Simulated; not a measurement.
# PbCu2S2, r2SCAN0: a self-consistent calculation at fixed positions

Program: an electronic-structure code (development build), plane waves with its own PAW datasets. The cell is a known structure type with other elements put in, then strained and with its atoms displaced. It was generated, and needn't be a real material.

## Input

Lengths are in Å, energies in eV and positions fractional. Keys for the starting density, mixing and convergence are left out.

```yaml
crystal:
  lattice:
    - [-0.020779, 3.781223, -0.010425]
    - [3.755161, -0.020779, -0.017025]
    - [1.897343, 1.898686, -6.848226]
  atoms:
    - { symbol: Pb, position: [0.946984, 0.997371, 0.040074], spin: 0.0 }
    - { symbol: Cu, position: [0.719238, 0.279636, 0.50234], spin: 1.0 }
    - { symbol: Cu, position: [0.24372, 0.696063, 0.509122], spin: 1.0 }
    - { symbol: S, position: [0.359487, 0.471007, 0.287519], spin: 0.0 }
    - { symbol: S, position: [0.6595, 0.565814, 0.767449], spin: 0.0 }
kpoints:
  mp_grid: { grid: [3, 3, 2], shift: [0, 0, 0] }
magnetization:
  spin_polarized: true
scf:
  occupations: { method: methfessel_paxton, width: 0.0122 }
hamiltonian:
  pseudopotentials: { kind: paw }
  xc: r2scan0
basis:
  ecutwfc: 500
```

## Result

The hybrid ran on the mesh above. Its free energy and density were then corrected to a 5×5×3 mesh, by adding the change that an r2SCAN run showed between the two meshes.

- Free energy: -26988.5733 eV per cell, -5397.7147 eV per atom (its zero depends on the PAW datasets)
- Valence electrons: 64
- k-points at the start of the run: 10
- Spin: collinear, with every site's spin moment under 0.01 μB

Electrons near each atom are the smooth valence density's integral over a sphere (radii in Å: Pb 1.40, Cu 1.40, S 1.32). The spheres may overlap, only waves up to 11 Å⁻¹ are summed, and the values aren't ionic charges.

| Atom | Electrons |
|---|---|
| Pb 1 | 11.76 |
| Cu 2 | 18.58 |
| Cu 3 | 18.91 |
| S 4 | 5.68 |
| S 5 | 5.30 |

Long-wave Fourier components of the smooth valence density, as its integral over the cell times exp(-iG·r), in electrons:

| h k l | d, Å | Re | Im |
|---|---|---|---|
| 0 0 1 | 6.834 | -24.8 | -1.55 |
| 1 0 1 | 3.649 | 6.58 | 2.19 |
| 1 0 0 | 3.639 | 1.76 | 2.85 |
| 0 1 1 | 3.629 | 14.6 | -1.28 |
| 0 1 0 | 3.612 | -6.04 | 0.28 |
| 0 0 2 | 3.417 | 31.9 | -4.01 |
| 1 0 2 | 2.917 | 6.81 | -2.74 |
| 0 1 2 | 2.910 | 4.38 | -5.63 |
| 1 0 -1 | 2.902 | 11.8 | 4.62 |
| 0 1 -1 | 2.885 | 16.6 | 2.90 |
| 1 -1 0 | 2.679 | -16.5 | 1.20 |
| 1 1 1 | 2.650 | -16.9 | -4.98 |
| 1 -1 -1 | 2.497 | 28.2 | 4.69 |
| 1 -1 1 | 2.492 | 32.9 | 0.25 |

This state isn't known to be the ground state.
